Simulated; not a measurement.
# CaB12, r2SCAN: a self-consistent calculation at fixed positions

Program: an electronic-structure code (development build), plane waves with its own PAW datasets. The cell is a known structure type with other elements put in, at an estimated volume. It was generated, and needn't be a real material.

## Input

Lengths are in Å, energies in eV and positions fractional. Keys for the starting density, mixing and convergence are left out.

```yaml
crystal:
  lattice:
    - [0.0, 3.859993, 3.859993]
    - [3.859993, 0.0, 3.859993]
    - [3.859993, 3.859993, 0.0]
  atoms:
    - { symbol: Ca, position: [0.0, 0.0, 0.0] }
    - { symbol: B, position: [0.83962, 0.5, 0.5] }
    - { symbol: B, position: [0.83962, 0.5, 0.16038] }
    - { symbol: B, position: [0.5, 0.83962, 0.16038] }
    - { symbol: B, position: [0.5, 0.83962, 0.5] }
    - { symbol: B, position: [0.16038, 0.5, 0.5] }
    - { symbol: B, position: [0.5, 0.16038, 0.5] }
    - { symbol: B, position: [0.5, 0.16038, 0.83962] }
    - { symbol: B, position: [0.16038, 0.5, 0.83962] }
    - { symbol: B, position: [0.16038, 0.83962, 0.5] }
    - { symbol: B, position: [0.5, 0.5, 0.83962] }
    - { symbol: B, position: [0.5, 0.5, 0.16038] }
    - { symbol: B, position: [0.83962, 0.16038, 0.5] }
kpoints:
  mp_grid: { grid: [4, 4, 4], shift: [0.0, 0.0, 0.0] }
magnetization:
  spin_polarized: false
scf:
  occupations: { method: fermi_dirac }
  lower_state_search: "off"
hamiltonian:
  pseudopotentials: { kind: paw }
  xc: r2scan
basis:
  ecutwfc: 500
```

## Result

- Free energy: -3701.6532 eV per cell, -284.7426 eV per atom (its zero depends on the PAW datasets)
- Energy extrapolated to zero smearing: -3701.6312 eV per cell
- Valence electrons: 46
- k-points at the start of the run: 8
- Spin: not polarised

Electrons near each atom are the smooth valence density's integral over a sphere (radii in Å: Ca 1.40, B 1.15). The spheres may overlap, only waves up to 11 Å⁻¹ are summed, and the values aren't ionic charges.

| Atom | Electrons |
|---|---|
| Ca 1 | 8.57 |
| B 2 | 3.21 |
| B 3 | 3.21 |
| B 4 | 3.21 |
| B 5 | 3.21 |
| B 6 | 3.21 |
| B 7 | 3.21 |
| B 8 | 3.21 |
| B 9 | 3.21 |
| B 10 | 3.21 |
| B 11 | 3.21 |
| B 12 | 3.21 |
| B 13 | 3.21 |

Long-wave Fourier components of the smooth valence density, as its integral over the cell times exp(-iG·r), in electrons:

| h k l | d, Å | Re | Im |
|---|---|---|---|
| 1 1 1 | 4.457 | 1.46 | 0.00 |
| 0 1 0 | 4.457 | 1.46 | 0.00 |
| 1 0 0 | 4.457 | 1.46 | 0.00 |
| 0 0 1 | 4.457 | 1.46 | 0.00 |
| 0 1 1 | 3.860 | 6.12 | 0.00 |
| 1 0 1 | 3.860 | 6.12 | 0.00 |
| 1 1 0 | 3.860 | 6.12 | 0.00 |
| 1 1 2 | 2.729 | 1.43 | 0.00 |
| 1 2 1 | 2.729 | 1.43 | 0.00 |
| 1 -1 0 | 2.729 | 1.43 | 0.00 |
| 2 1 1 | 2.729 | 1.43 | 0.00 |
| 0 1 -1 | 2.729 | 1.43 | 0.00 |
| 1 0 -1 | 2.729 | 1.43 | 0.00 |
| 0 1 2 | 2.328 | 6.78 | 0.00 |

This state isn't known to be the ground state.
